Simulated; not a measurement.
# F12K2Ag2Cs4, a composed functional: a self-consistent calculation at fixed positions

Program: an electronic-structure code (development build), plane waves with its own PAW datasets. The cell is strained, with displaced atoms. It was generated, and needn't be a real material.

## Input

Lengths are in Å, energies in eV and positions fractional. Keys for the starting density, mixing and convergence are left out.

```yaml
crystal:
  lattice:
    - [-4.715712, 0.055903, 4.662355]
    - [4.765568, -0.036462, 4.712211]
    - [-0.092364, 9.245671, 0.019441]
  atoms:
    - { symbol: F, position: [0.26441, 0.728944, 0.501643] }
    - { symbol: F, position: [0.767193, 0.229712, 0.999934] }
    - { symbol: F, position: [0.999439, 0.001908, 0.230814] }
    - { symbol: F, position: [0.500068, 0.503952, 0.734832] }
    - { symbol: F, position: [0.2365, 0.772709, 0.00231] }
    - { symbol: F, position: [0.727907, 0.27928, 0.498863] }
    - { symbol: F, position: [0.004779, 0.007264, 0.772538] }
    - { symbol: F, position: [0.499445, 0.50039, 0.271292] }
    - { symbol: F, position: [0.231167, 0.230545, 0.992058] }
    - { symbol: F, position: [0.727468, 0.727534, 0.495036] }
    - { symbol: F, position: [0.279568, 0.276546, 0.498919] }
    - { symbol: F, position: [0.768303, 0.770531, 0.003778] }
    - { symbol: K, position: [0.003705, 0.996423, 0.503669] }
    - { symbol: K, position: [0.501092, 0.495813, 0.003168] }
    - { symbol: Ag, position: [0.997495, 0.999499, 0.002671] }
    - { symbol: Ag, position: [0.496267, 0.500534, 0.499241] }
    - { symbol: Cs, position: [0.99967, 0.502097, 0.253088] }
    - { symbol: Cs, position: [0.503856, 0.999006, 0.750294] }
    - { symbol: Cs, position: [0.997467, 0.499299, 0.75042] }
    - { symbol: Cs, position: [0.50092, 0.999532, 0.250847] }
kpoints:
  mp_grid: { grid: [3, 3, 2], shift: [0.5, 0.5, 0.0] }
magnetization:
  spin_polarized: false
scf:
  occupations: { method: cold, width: 0.0443 }
  lower_state_search: "off"
hamiltonian:
  pseudopotentials: { kind: paw }
  xc: { exchange: b88, correlation: pbe }
basis:
  ecutwfc: 420
```

## Result

- Free energy: -50804.1239 eV per cell, -2540.2062 eV per atom (its zero depends on the PAW datasets)
- Energy extrapolated to zero smearing: -50804.1213 eV per cell
- Valence electrons: 176
- k-points at the start of the run: 10
- Spin: not polarised

Electrons near each atom are the smooth valence density's integral over a sphere (radii in Å: F 0.96, K 1.40, Ag 1.40, Cs 1.40). The spheres may overlap, only waves up to 11 Å⁻¹ are summed, and the values aren't ionic charges.

| Atom | Electrons |
|---|---|
| F 1 | 6.64 |
| F 2 | 6.64 |
| F 3 | 6.64 |
| F 4 | 6.63 |
| F 5 | 6.63 |
| F 6 | 6.64 |
| F 7 | 6.64 |
| F 8 | 6.65 |
| F 9 | 6.63 |
| F 10 | 6.64 |
| F 11 | 6.65 |
| F 12 | 6.64 |
| K 13 | 7.90 |
| K 14 | 7.92 |
| Ag 15 | 17.91 |
| Ag 16 | 17.97 |
| Cs 17 | 6.69 |
| Cs 18 | 6.69 |
| Cs 19 | 6.69 |
| Cs 20 | 6.70 |

Long-wave Fourier components of the smooth valence density, as the integral over the cell of the density times exp(-iG·r), in electrons:

| h k l | d, Å | Re | Im |
|---|---|---|---|
| 0 0 1 | 9.244 | 0.11 | -0.49 |
| 0 1 0 | 6.701 | -0.72 | 0.08 |
| 1 0 0 | 6.630 | -0.90 | -0.13 |
| 0 1 -1 | 5.454 | 28.2 | -0.63 |
| 1 0 1 | 5.431 | 28.4 | 0.91 |
| 0 1 1 | 5.398 | 29.8 | -0.44 |
| 1 0 -1 | 5.345 | 27.0 | 0.69 |
| 1 -1 0 | 4.740 | 49.2 | -0.08 |
| 1 1 0 | 4.687 | 49.5 | 0.27 |
| 0 0 2 | 4.622 | 49.2 | 0.71 |
| 1 -1 1 | 4.252 | -0.08 | 0.42 |
| 1 1 1 | 4.188 | 0.77 | -0.86 |
| 1 -1 -1 | 4.184 | 0.48 | 1.00 |
| 1 1 -1 | 4.173 | -0.69 | -0.26 |

This state isn't known to be the ground state.
